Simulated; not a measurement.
# As6Sn8, r2SCAN: a self-consistent calculation at fixed positions

Program: an electronic-structure code (development build), plane waves with its own PAW datasets. The cell is a slab in vacuum. It was generated, and needn't be a real material.

## Input

Lengths are in Å, energies in eV and positions fractional. Keys for the starting density, mixing and convergence are left out.

```yaml
crystal:
  lattice:
    - [4.108193, 0.0, 0.0]
    - [-2.056408, 3.557147, 0.0]
    - [0.0, 0.0, 39.15597837]
  atoms:
    - { symbol: As, position: [0.922617, 0.061774, 0.26990872] }
    - { symbol: As, position: [0.563343, 0.447138, 0.57606861] }
    - { symbol: Sn, position: [0.924201, 0.072202, 0.40070496] }
    - { symbol: Sn, position: [0.631654, 0.469416, 0.70454052] }
    - { symbol: Sn, position: [0.585962, 0.381511, 0.43768502] }
    - { symbol: Sn, position: [0.261285, 0.696875, 0.7475153] }
    - { symbol: Sn, position: [0.248424, 0.70281, 0.21708052] }
    - { symbol: Sn, position: [0.946583, 0.071948, 0.52612885] }
    - { symbol: Sn, position: [0.592257, 0.440853, 0.31492216] }
    - { symbol: Sn, position: [0.321284, 0.760176, 0.60918039] }
    - { symbol: As, position: [0.321128, 0.813841, 0.3532858] }
    - { symbol: As, position: [0.971925, 0.0521, 0.66324216] }
    - { symbol: As, position: [0.300108, 0.773095, 0.48140425] }
    - { symbol: As, position: [0.95718, 0.08867, 0.78291948] }
kpoints:
  mp_grid: { grid: [5, 5, 1], shift: [0.0, 0.0, 0.0] }
magnetization:
  spin_polarized: false
scf:
  occupations: { method: fermi_dirac }
  lower_state_search: "off"
hamiltonian:
  pseudopotentials: { kind: paw }
  xc: r2scan
efield:
  axis: 3
  dipole_correction: true
basis:
  ecutwfc: 500
```

## Result

- Free energy: -77493.1425 eV per cell, -5535.2245 eV per atom (its zero depends on the PAW datasets)
- Energy extrapolated to zero smearing: -77493.0241 eV per cell
- Valence electrons: 202
- k-points at the start of the run: 13
- Spin: not polarised

Electrons near each atom are the smooth valence density's integral over a sphere (radii in Å: As 1.40, Sn 1.40). The spheres may overlap, only waves up to 11 Å⁻¹ are summed, and the values aren't ionic charges.

| Atom | Electrons |
|---|---|
| As 1 | 13.87 |
| As 2 | 14.19 |
| Sn 3 | 12.31 |
| Sn 4 | 12.30 |
| Sn 5 | 12.32 |
| Sn 6 | 12.35 |
| Sn 7 | 11.94 |
| Sn 8 | 12.06 |
| Sn 9 | 12.14 |
| Sn 10 | 12.22 |
| As 11 | 14.02 |
| As 12 | 13.92 |
| As 13 | 13.97 |
| As 14 | 13.90 |

Long-wave Fourier components of the smooth valence density, as its integral over the cell times exp(-iG·r), in electrons:

| h k l | d, Å | Re | Im |
|---|---|---|---|
| 0 0 1 | 39.156 | -99.2 | 4.33 |
| 0 0 2 | 19.578 | -33.3 | 3.57 |
| 0 0 3 | 13.052 | 18.2 | -7.01 |
| 0 0 4 | 9.789 | 24.3 | -2.93 |
| 0 0 5 | 7.831 | 5.13 | 6.00 |
| 0 0 6 | 6.526 | -17.3 | 4.52 |
| 0 0 7 | 5.594 | -7.73 | -8.30 |
| 0 0 8 | 4.894 | -0.59 | 2.93 |
| 0 0 9 | 4.351 | 14.9 | -5.96 |
| 0 0 10 | 3.916 | 8.40 | 11.3 |
| 0 0 11 | 3.560 | -20.3 | -0.94 |
| 1 -1 0 | 3.559 | 9.58 | 16.4 |
| 0 1 0 | 3.557 | 12.7 | 11.3 |
| 1 0 0 | 3.557 | 3.43 | -9.05 |

This state isn't known to be the ground state.
